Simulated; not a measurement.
# PZr, a composed functional: a self-consistent calculation at fixed positions

Program: an electronic-structure code (development build), plane waves with its own PAW datasets. The cell is a known structure type with other elements put in, at an estimated volume. It was generated, and needn't be a real material.

## Input

Lengths are in Å, energies in eV and positions fractional. Keys for the starting density, mixing and convergence are left out.

```yaml
crystal:
  lattice:
    - [0.0, 2.683958, 2.683958]
    - [2.683958, 0.0, 2.683958]
    - [2.683958, 2.683958, 0.0]
  atoms:
    - { symbol: P, position: [0.0, 0.0, 0.0] }
    - { symbol: Zr, position: [0.5, 0.5, 0.5] }
kpoints:
  mp_grid: { grid: [6, 6, 6], shift: [0.0, 0.0, 0.0] }
magnetization:
  spin_polarized: false
scf:
  occupations: { method: methfessel_paxton, width: 0.0217 }
  lower_state_search: "off"
hamiltonian:
  pseudopotentials: { kind: paw }
  xc: { exchange: r2scan, correlation: pbe }
basis:
  ecutwfc: 500
```

## Result

- Free energy: -4956.9058 eV per cell, -2478.4529 eV per atom (its zero depends on the PAW datasets)
- Energy extrapolated to zero smearing: -4956.9057 eV per cell
- Valence electrons: 17
- k-points at the start of the run: 16
- Spin: not polarised

Electrons near each atom are the smooth valence density's integral over a sphere (radii in Å: P 1.39, Zr 1.40). The spheres may overlap, only waves up to 11 Å⁻¹ are summed, and the values aren't ionic charges.

| Atom | Electrons |
|---|---|
| P 1 | 4.86 |
| Zr 2 | 9.95 |

Long-wave Fourier components of the smooth valence density, as its integral over the cell times exp(-iG·r), in electrons:

| h k l | d, Å | Re | Im |
|---|---|---|---|
| 0 0 1 | 3.099 | -4.09 | 0.00 |
| 0 1 0 | 3.099 | -4.09 | 0.00 |
| 1 0 0 | 3.099 | -4.09 | 0.00 |
| 1 1 1 | 3.099 | -4.09 | 0.00 |
| 0 1 1 | 2.684 | 6.45 | 0.00 |
| 1 0 1 | 2.684 | 6.45 | 0.00 |
| 1 1 0 | 2.684 | 6.45 | 0.00 |
| 0 1 -1 | 1.898 | 2.96 | 0.00 |
| 1 0 -1 | 1.898 | 2.96 | 0.00 |
| 1 1 2 | 1.898 | 2.96 | 0.00 |
| 1 2 1 | 1.898 | 2.96 | 0.00 |
| 1 -1 0 | 1.898 | 2.96 | 0.00 |
| 2 1 1 | 1.898 | 2.96 | 0.00 |
| 0 1 2 | 1.619 | -2.06 | 0.00 |

This state isn't known to be the ground state.
